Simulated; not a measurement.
# LaReGe3, r2SCAN0: a self-consistent calculation at fixed positions

Program: an electronic-structure code (development build), plane waves with its own PAW datasets. The cell is a known structure type with other elements put in, then strained and with its atoms displaced. It was generated, and needn't be a real material.

## Input

Lengths are in Å, energies in eV and positions fractional. Keys for the starting density, mixing and convergence are left out.

```yaml
crystal:
  lattice:
    - [0.045759, 4.453705, 0.004597]
    - [4.455336, 0.045759, -0.001506]
    - [2.252268, 2.244482, -5.172177]
  atoms:
    - { symbol: La, position: [0.030031, 0.031818, 0.009494] }
    - { symbol: Re, position: [0.655495, 0.682628, 0.666013] }
    - { symbol: Ge, position: [0.405329, 0.421275, 0.14602] }
    - { symbol: Ge, position: [0.773043, 0.258662, 0.482235] }
    - { symbol: Ge, position: [0.287024, 0.75535, 0.473626] }
kpoints:
  mp_grid: { grid: [3, 3, 2], shift: [0, 0, 0] }
magnetization:
  spin_polarized: false
scf:
  occupations: { method: cold, width: 0.0465 }
hamiltonian:
  pseudopotentials: { kind: paw }
  xc: r2scan0
basis:
  ecutwfc: 500
```

## Result

The hybrid ran on the mesh above. Its free energy and density were then corrected to a 5×5×4 mesh, by adding the change that an r2SCAN run showed between the two meshes.

- Free energy: -30048.6046 eV per cell, -6009.7209 eV per atom (its zero depends on the PAW datasets)
- Valence electrons: 68
- k-points at the start of the run: 10
- Spin: not polarised

Electrons near each atom are the smooth valence density's integral over a sphere (radii in Å: La 1.40, Re 1.40, Ge 1.40). The spheres may overlap, only waves up to 11 Å⁻¹ are summed, and the values aren't ionic charges.

| Atom | Electrons |
|---|---|
| La 1 | 8.14 |
| Re 2 | 13.95 |
| Ge 3 | 13.09 |
| Ge 4 | 13.22 |
| Ge 5 | 13.23 |

Long-wave Fourier components of the smooth valence density, as its integral over the cell times exp(-iG·r), in electrons:

| h k l | d, Å | Re | Im |
|---|---|---|---|
| 0 0 1 | 5.174 | -15.2 | -2.89 |
| 1 0 0 | 4.093 | -10.4 | 1.71 |
| 0 1 1 | 4.093 | -9.87 | -5.71 |
| 0 1 0 | 4.090 | -8.62 | 3.36 |
| 1 0 1 | 4.087 | -9.10 | -7.75 |
| 1 1 1 | 3.182 | 2.60 | 1.51 |
| 1 -1 0 | 3.118 | 2.89 | 5.40 |
| 1 0 -1 | 2.729 | 11.2 | -9.51 |
| 0 1 2 | 2.728 | 7.17 | 6.98 |
| 0 1 -1 | 2.726 | 8.78 | -10.3 |
| 1 0 2 | 2.724 | 7.63 | 8.36 |
| 1 1 0 | 2.712 | 21.1 | -3.56 |
| 1 1 2 | 2.709 | 24.1 | -0.55 |
| 1 -1 -1 | 2.672 | 22.6 | -3.80 |

This state isn't known to be the ground state.
